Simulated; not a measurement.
# Ge6Mn6Sc, a composed functional: a self-consistent calculation at fixed positions

Program: an electronic-structure code (development build), plane waves with its own PAW datasets. The cell matches entry 1521310 of the Crystallography Open Database, at 0.986 times its volume per atom.

## Input

Lengths are in Å, energies in eV and positions fractional. Keys for the starting density, mixing and convergence are left out.

```yaml
crystal:
  lattice:
    - [5.136626, 0.0, 0.0]
    - [-2.568313, 4.448452, 0.0]
    - [0.0, 0.0, 8.03786]
  atoms:
    - { symbol: Ge, position: [0.0, 0.0, 0.166] }
    - { symbol: Ge, position: [0.0, 0.0, 0.834] }
    - { symbol: Mn, position: [0.5, 0.0, 0.252] }
    - { symbol: Mn, position: [0.5, 0.5, 0.252] }
    - { symbol: Mn, position: [0.0, 0.5, 0.252] }
    - { symbol: Mn, position: [0.0, 0.5, 0.748] }
    - { symbol: Mn, position: [0.5, 0.5, 0.748] }
    - { symbol: Mn, position: [0.5, 0.0, 0.748] }
    - { symbol: Sc, position: [0.0, 0.0, 0.5] }
    - { symbol: Ge, position: [0.3333, 0.6667, 0.0] }
    - { symbol: Ge, position: [0.6666, 0.3333, 0.0] }
    - { symbol: Ge, position: [0.3333, 0.6667, 0.5] }
    - { symbol: Ge, position: [0.6666, 0.3333, 0.5] }
kpoints:
  mp_grid: { grid: [4, 4, 3], shift: [0.0, 0.0, 0.0] }
magnetization:
  spin_polarized: false
scf:
  occupations: { method: fermi_dirac }
  lower_state_search: "off"
hamiltonian:
  pseudopotentials: { kind: paw }
  xc: { exchange: b88, correlation: lda }
basis:
  ecutwfc: 420
```

## Result

- Free energy: -51800.1621 eV per cell, -3984.6279 eV per atom (its zero depends on the PAW datasets)
- Energy extrapolated to zero smearing: -51799.8100 eV per cell
- Valence electrons: 185
- k-points at the start of the run: 14
- Spin: not polarised

Electrons near each atom are the smooth valence density's integral over a sphere (radii in Å: Ge 1.40, Mn 1.40, Sc 1.40). The spheres may overlap, only waves up to 11 Å⁻¹ are summed, and the values aren't ionic charges.

| Atom | Electrons |
|---|---|
| Ge 1 | 13.10 |
| Ge 2 | 13.10 |
| Mn 3 | 14.95 |
| Mn 4 | 14.95 |
| Mn 5 | 14.95 |
| Mn 6 | 14.95 |
| Mn 7 | 14.95 |
| Mn 8 | 14.95 |
| Sc 9 | 9.65 |
| Ge 10 | 13.21 |
| Ge 11 | 13.21 |
| Ge 12 | 13.38 |
| Ge 13 | 13.38 |

Long-wave Fourier components of the smooth valence density, as its integral over the cell times exp(-iG·r), in electrons:

| h k l | d, Å | Re | Im |
|---|---|---|---|
| 0 0 1 | 8.038 | 2.16 | 0.00 |
| 0 1 0 | 4.449 | -16.9 | 0.00 |
| 1 0 0 | 4.448 | -16.9 | -0.01 |
| 1 -1 0 | 4.448 | -16.9 | -0.01 |
| 0 0 2 | 4.019 | -31.4 | 0.00 |
| 0 1 1 | 3.892 | 3.77 | 0.00 |
| 0 1 -1 | 3.892 | 3.77 | 0.00 |
| 1 0 1 | 3.892 | 3.77 | 0.00 |
| 1 0 -1 | 3.892 | 3.77 | 0.00 |
| 1 -1 1 | 3.892 | 3.77 | 0.00 |
| 1 -1 -1 | 3.892 | 3.77 | 0.00 |
| 0 1 2 | 2.982 | -1.66 | 0.00 |
| 0 1 -2 | 2.982 | -1.66 | 0.00 |
| 1 0 2 | 2.982 | -1.67 | -0.01 |

This state isn't known to be the ground state.
